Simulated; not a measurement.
# LiPt2NiO5, PBE: a self-consistent calculation at fixed positions

Program: an electronic-structure code (development build), plane waves with its own PAW datasets. The cell is a known structure type with other elements put in, then strained and with its atoms displaced. It was generated, and needn't be a real material.

## Input

Lengths are in Å, energies in eV and positions fractional. Keys for the starting density, mixing and convergence are left out.

```yaml
crystal:
  lattice:
    - [0.023437, 5.122661, -0.019]
    - [3.31569, 0.015128, 0.018507]
    - [1.641411, 2.587551, -5.010604]
  atoms:
    - { symbol: Li, position: [0.007749, 0.999147, 0.005072] }
    - { symbol: Pt, position: [0.716158, 0.175517, 0.614345] }
    - { symbol: Pt, position: [0.327673, 0.831583, 0.370478] }
    - { symbol: Ni, position: [0.486378, 0.446298, 0.010553] }
    - { symbol: O, position: [0.111543, 0.338376, 0.297806] }
    - { symbol: O, position: [0.613751, 0.362147, 0.260695] }
    - { symbol: O, position: [0.901956, 0.71291, 0.694228] }
    - { symbol: O, position: [0.397225, 0.601161, 0.704902] }
    - { symbol: O, position: [0.520748, 0.944833, 0.989078] }
kpoints:
  mp_grid: { grid: [4, 6, 4], shift: [0.0, 0.5, 0.5] }
magnetization:
  spin_polarized: false
scf:
  occupations: { method: fermi_dirac }
  lower_state_search: "off"
hamiltonian:
  pseudopotentials: { kind: paw }
  xc: pbe
basis:
  ecutwfc: 420
```

## Result

- Free energy: -33912.6291 eV per cell, -3768.0699 eV per atom (its zero depends on the PAW datasets)
- Energy extrapolated to zero smearing: -33912.5418 eV per cell
- Valence electrons: 87
- k-points at the start of the run: 48
- Spin: not polarised

Electrons near each atom are the smooth valence density's integral over a sphere (radii in Å: Li 1.40, Pt 1.40, Ni 1.38, O 0.95). The spheres may overlap, only waves up to 11 Å⁻¹ are summed, and the values aren't ionic charges.

| Atom | Electrons |
|---|---|
| Li 1 | 2.46 |
| Pt 2 | 17.76 |
| Pt 3 | 17.61 |
| Ni 4 | 20.59 |
| O 5 | 5.76 |
| O 6 | 5.72 |
| O 7 | 5.76 |
| O 8 | 5.66 |
| O 9 | 6.20 |

Long-wave Fourier components of the smooth valence density, as its integral over the cell times exp(-iG·r), in electrons:

| h k l | d, Å | Re | Im |
|---|---|---|---|
| 0 0 1 | 5.010 | -2.83 | -2.03 |
| 1 0 1 | 4.575 | -30.8 | 1.61 |
| 1 0 0 | 4.547 | -28.0 | 0.49 |
| 0 1 0 | 3.158 | -6.48 | -3.48 |
| 0 1 1 | 3.137 | -12.9 | -1.97 |
| 1 0 2 | 2.808 | 5.18 | 0.40 |
| 1 1 1 | 2.795 | -12.5 | 5.62 |
| 1 0 -1 | 2.788 | 1.18 | -4.12 |
| 1 -1 0 | 2.772 | -5.82 | 0.94 |
| 2 0 1 | 2.561 | 19.9 | -3.62 |
| 0 0 2 | 2.505 | 5.13 | -3.02 |
| 1 1 0 | 2.446 | 21.4 | 4.18 |
| 1 -1 1 | 2.439 | 19.0 | -1.94 |
| 1 1 2 | 2.435 | 23.2 | -2.05 |

This state isn't known to be the ground state.
